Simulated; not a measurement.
# Sb2Te4Sn, PBE: a self-consistent calculation at fixed positions

Program: an electronic-structure code (development build), plane waves with its own PAW datasets. The cell matches entry 1541874 of the Crystallography Open Database, at 1.008 times its volume per atom.

## Input

Lengths are in Å, energies in eV and positions fractional. Keys for the starting density, mixing and convergence are left out.

```yaml
crystal:
  lattice:
    - [4.320993, 0.0, 0.0]
    - [-2.160497, 3.742091, 0.0]
    - [-2.160497, 1.247364, 13.935454]
  atoms:
    - { symbol: Sb, position: [0.432, 0.568, 0.296] }
    - { symbol: Sb, position: [0.568, 0.432, 0.704] }
    - { symbol: Te, position: [0.146, 0.854, 0.438] }
    - { symbol: Te, position: [0.854, 0.146, 0.562] }
    - { symbol: Sn, position: [0.0, 0.0, 0.0] }
    - { symbol: Te, position: [0.284, 0.716, 0.852] }
    - { symbol: Te, position: [0.716, 0.284, 0.148] }
kpoints:
  mp_grid: { grid: [5, 5, 2], shift: [0.0, 0.0, 0.0] }
magnetization:
  spin_polarized: false
scf:
  occupations: { method: fermi_dirac, width: 0.036 }
  lower_state_search: "off"
hamiltonian:
  pseudopotentials: { kind: paw }
  xc: pbe
basis:
  ecutwfc: 420
```

## Result

- Free energy: -46913.2833 eV per cell, -6701.8976 eV per atom (its zero depends on the PAW datasets)
- Energy extrapolated to zero smearing: -46913.2815 eV per cell
- Valence electrons: 108
- k-points at the start of the run: 18
- Spin: not polarised

Electrons near each atom are the smooth valence density's integral over a sphere (radii in Å: Sb 1.40, Te 1.40, Sn 1.40). The spheres may overlap, only waves up to 11 Å⁻¹ are summed, and the values aren't ionic charges.

| Atom | Electrons |
|---|---|
| Sb 1 | 12.85 |
| Sb 2 | 12.85 |
| Te 3 | 14.04 |
| Te 4 | 14.04 |
| Sn 5 | 12.01 |
| Te 6 | 14.03 |
| Te 7 | 14.03 |

Long-wave Fourier components of the smooth valence density, as its integral over the cell times exp(-iG·r), in electrons:

| h k l | d, Å | Re | Im |
|---|---|---|---|
| 0 0 1 | 13.935 | -4.87 | 0.00 |
| 0 0 2 | 6.968 | 2.19 | 0.00 |
| 0 0 3 | 4.645 | -4.75 | 0.00 |
| 1 0 0 | 3.727 | -0.52 | 0.00 |
| 1 -1 -1 | 3.727 | -0.52 | 0.00 |
| 0 1 0 | 3.727 | -0.52 | 0.00 |
| 1 0 -1 | 3.683 | -2.78 | 0.00 |
| 0 1 1 | 3.683 | -2.78 | 0.00 |
| 1 -1 0 | 3.683 | -2.79 | 0.00 |
| 1 0 1 | 3.523 | 2.05 | 0.00 |
| 0 1 -1 | 3.523 | 2.05 | 0.00 |
| 1 -1 -2 | 3.523 | 2.04 | 0.00 |
| 0 0 4 | 3.484 | -0.57 | 0.00 |
| 1 0 -2 | 3.416 | -1.51 | 0.00 |

This state isn't known to be the ground state.
